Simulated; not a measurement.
# Ir2, PBE: a self-consistent calculation at fixed positions

Program: an electronic-structure code (development build), plane waves with its own PAW datasets. The system is an isolated atom, molecule or cluster in a periodic box.

## Input

Lengths are in Å, energies in eV and positions fractional. Keys for the starting density, mixing and convergence are left out.

```yaml
crystal:
  lattice:
    - [9.621338, 0.0, 0.0]
    - [0.0, 9.120761, 0.0]
    - [0.0, 0.0, 12.560046]
  atoms:
    - { symbol: Ir, position: [0.646651, 0.32549, 0.604432] }
    - { symbol: Ir, position: [0.646008, 0.38353, 0.885332] }
kpoints:
  mp_grid: { grid: [1, 1, 1], shift: [0.0, 0.0, 0.0] }
magnetization:
  spin_polarized: false
scf:
  occupations: { method: fermi_dirac }
  lower_state_search: "off"
hamiltonian:
  pseudopotentials: { kind: paw }
  xc: pbe
basis:
  ecutwfc: 420
```

## Result

- Free energy: -23855.5641 eV per cell, -11927.7821 eV per atom (its zero depends on the PAW datasets)
- Energy extrapolated to zero smearing: -23855.1060 eV per cell
- Valence electrons: 34
- k-points at the start of the run: 1
- Spin: not polarised

Electrons near each atom are the smooth valence density's integral over a sphere (radii in Å: Ir 1.40). The spheres may overlap, only waves up to 11 Å⁻¹ are summed, and the values aren't ionic charges.

| Atom | Electrons |
|---|---|
| Ir 1 | 15.28 |
| Ir 2 | 15.28 |

Long-wave Fourier components of the smooth valence density, as its integral over the cell times exp(-iG·r), in electrons:

| h k l | d, Å | Re | Im |
|---|---|---|---|
| 0 0 1 | 12.560 | -0.68 | 21.0 |
| 1 0 0 | 9.621 | -19.4 | 25.4 |
| 0 1 0 | 9.121 | -19.1 | -24.7 |
| 1 0 1 | 7.638 | -15.4 | -12.5 |
| 1 0 -1 | 7.638 | 16.0 | 11.4 |
| 0 1 1 | 7.380 | 12.2 | -8.80 |
| 0 1 -1 | 7.380 | -18.2 | 15.0 |
| 1 1 0 | 6.619 | 29.5 | -0.15 |
| 1 -1 0 | 6.619 | -7.65 | -28.4 |
| 0 0 2 | 6.280 | 5.47 | 0.35 |
| 1 1 1 | 5.856 | -0.38 | 14.3 |
| 1 1 -1 | 5.856 | -0.83 | -22.2 |
| 1 -1 1 | 5.856 | 21.7 | -5.09 |
| 1 -1 -1 | 5.856 | -13.5 | 4.11 |

This state isn't known to be the ground state.
